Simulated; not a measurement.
# Ni2SnV, PBE: a self-consistent calculation at fixed positions

Program: an electronic-structure code (development build), plane waves with its own PAW datasets. The cell is strained, with displaced atoms. It was generated, and needn't be a real material.

## Input

Lengths are in Å, energies in eV and positions fractional. Keys for the starting density, mixing and convergence are left out.

```yaml
crystal:
  lattice:
    - [-0.01047, 2.934062, 2.969689]
    - [3.001091, -0.010143, 2.969362]
    - [3.044165, 2.976809, -0.053217]
  atoms:
    - { symbol: Ni, position: [0.271101, 0.274155, 0.189165] }
    - { symbol: Ni, position: [0.746714, 0.823343, 0.710298] }
    - { symbol: Sn, position: [0.045458, 0.96079, 0.041671] }
    - { symbol: V, position: [0.483305, 0.430032, 0.566568] }
kpoints:
  mp_grid: { grid: [5, 5, 5], shift: [0.0, 0.5, 0.5] }
magnetization:
  spin_polarized: false
scf:
  occupations: { method: fermi_dirac }
  lower_state_search: "off"
hamiltonian:
  pseudopotentials: { kind: paw }
  xc: pbe
basis:
  ecutwfc: 420
```

## Result

- Free energy: -20615.2883 eV per cell, -5153.8221 eV per atom (its zero depends on the PAW datasets)
- Energy extrapolated to zero smearing: -20615.2418 eV per cell
- Valence electrons: 63
- k-points at the start of the run: 63
- Spin: not polarised

Electrons near each atom are the smooth valence density's integral over a sphere (radii in Å: Ni 1.38, Sn 1.40, V 1.40). The spheres may overlap, only waves up to 11 Å⁻¹ are summed, and the values aren't ionic charges.

| Atom | Electrons |
|---|---|
| Ni 1 | 18.16 |
| Ni 2 | 18.21 |
| Sn 3 | 12.73 |
| V 4 | 12.60 |

Long-wave Fourier components of the smooth valence density, as the integral over the cell of the density times exp(-iG·r), in electrons:

| h k l | d, Å | Re | Im |
|---|---|---|---|
| 0 0 1 | 3.511 | 2.32 | 2.00 |
| 0 1 0 | 3.445 | 4.83 | -3.06 |
| 1 0 0 | 3.444 | -2.57 | -3.43 |
| 1 1 1 | 3.429 | -4.54 | -3.67 |
| 0 1 1 | 3.027 | -10.1 | -0.20 |
| 1 1 0 | 2.995 | -10.2 | 13.8 |
| 1 0 1 | 2.960 | -11.5 | -13.8 |
| 1 0 -1 | 2.148 | 31.4 | -5.05 |
| 1 1 2 | 2.128 | 31.3 | 0.98 |
| 0 1 -1 | 2.124 | 26.6 | -5.48 |
| 1 2 1 | 2.111 | 30.2 | -4.30 |
| 1 -1 0 | 2.105 | 31.0 | 0.49 |
| 2 1 1 | 2.087 | 31.9 | -3.87 |
| 0 1 2 | 1.837 | -5.55 | -1.03 |

This state isn't known to be the ground state. Spin polarisation was switched off, and a magnetic state may lie much lower.
